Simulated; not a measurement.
# Pt4Ge4, PBEsol with spin-orbit coupling: a self-consistent calculation at fixed positions

Program: an electronic-structure code (development build), plane waves with its own PAW datasets. The cell matches entry 9008939 of the Crystallography Open Database, at 0.967 times its volume per atom.

## Input

Lengths are in Å, energies in eV and positions fractional. Keys for the starting density, mixing and convergence are left out.

```yaml
crystal:
  lattice:
    - [6.02066442, 0.0, 0.0]
    - [0.0, 5.66860192, 0.0]
    - [0.0, 0.0, 3.66006554]
  atoms:
    - { symbol: Pt, position: [0.195, 0.01, 0.25] }
    - { symbol: Pt, position: [0.805, 0.99, 0.75] }
    - { symbol: Pt, position: [0.695, 0.49, 0.75] }
    - { symbol: Pt, position: [0.305, 0.51, 0.25] }
    - { symbol: Ge, position: [0.59, 0.195, 0.25] }
    - { symbol: Ge, position: [0.41, 0.805, 0.75] }
    - { symbol: Ge, position: [0.09, 0.305, 0.75] }
    - { symbol: Ge, position: [0.91, 0.695, 0.25] }
kpoints:
  mp_grid: { grid: [3, 3, 5], shift: [0.5, 0.5, 0.0] }
magnetization:
  noncollinear: true
  spin_orbit: true
scf:
  occupations: { method: fermi_dirac, width: 0.0398 }
hamiltonian:
  pseudopotentials: { kind: paw_fr }
  xc: pbesol
basis:
  ecutwfc: 420
```

## Result

- Free energy: -66689.1344 eV per cell, -8336.1418 eV per atom (its zero depends on the PAW datasets)
- Energy extrapolated to zero smearing: -66689.1288 eV per cell
- Valence electrons: 128
- k-points at the start of the run: 12
- Spin: spinor wavefunctions, with every site's spin moment under 0.01 μB

Electrons near each atom are the smooth valence density's integral over a sphere (radii in Å: Pt 1.40, Ge 1.40). The spheres may overlap, only waves up to 11 Å⁻¹ are summed, and the values aren't ionic charges.

| Atom | Electrons |
|---|---|
| Pt 1 | 17.31 |
| Pt 2 | 17.31 |
| Pt 3 | 17.31 |
| Pt 4 | 17.31 |
| Ge 5 | 13.34 |
| Ge 6 | 13.34 |
| Ge 7 | 13.34 |
| Ge 8 | 13.34 |

Long-wave Fourier components of the smooth valence density, as its integral over the cell times exp(-iG·r), in electrons:

| h k l | d, Å | Re | Im |
|---|---|---|---|
| 1 1 0 | 4.127 | 5.55 | 0.00 |
| 1 -1 0 | 4.127 | 5.55 | 0.00 |
| 1 0 1 | 3.127 | -21.2 | 0.00 |
| 1 0 -1 | 3.127 | 21.2 | 0.00 |
| 2 0 0 | 3.010 | -17.1 | 0.00 |
| 0 2 0 | 2.834 | 12.0 | 0.00 |
| 1 1 1 | 2.738 | 28.1 | 0.00 |
| 1 1 -1 | 2.738 | -28.1 | 0.00 |
| 1 -1 1 | 2.738 | -28.1 | 0.00 |
| 1 -1 -1 | 2.738 | 28.1 | 0.00 |
| 2 1 0 | 2.659 | -32.0 | 0.00 |
| 2 -1 0 | 2.659 | 32.0 | 0.00 |
| 1 2 0 | 2.564 | 7.66 | 0.00 |
| 1 -2 0 | 2.564 | -7.66 | 0.00 |

This state isn't known to be the ground state.
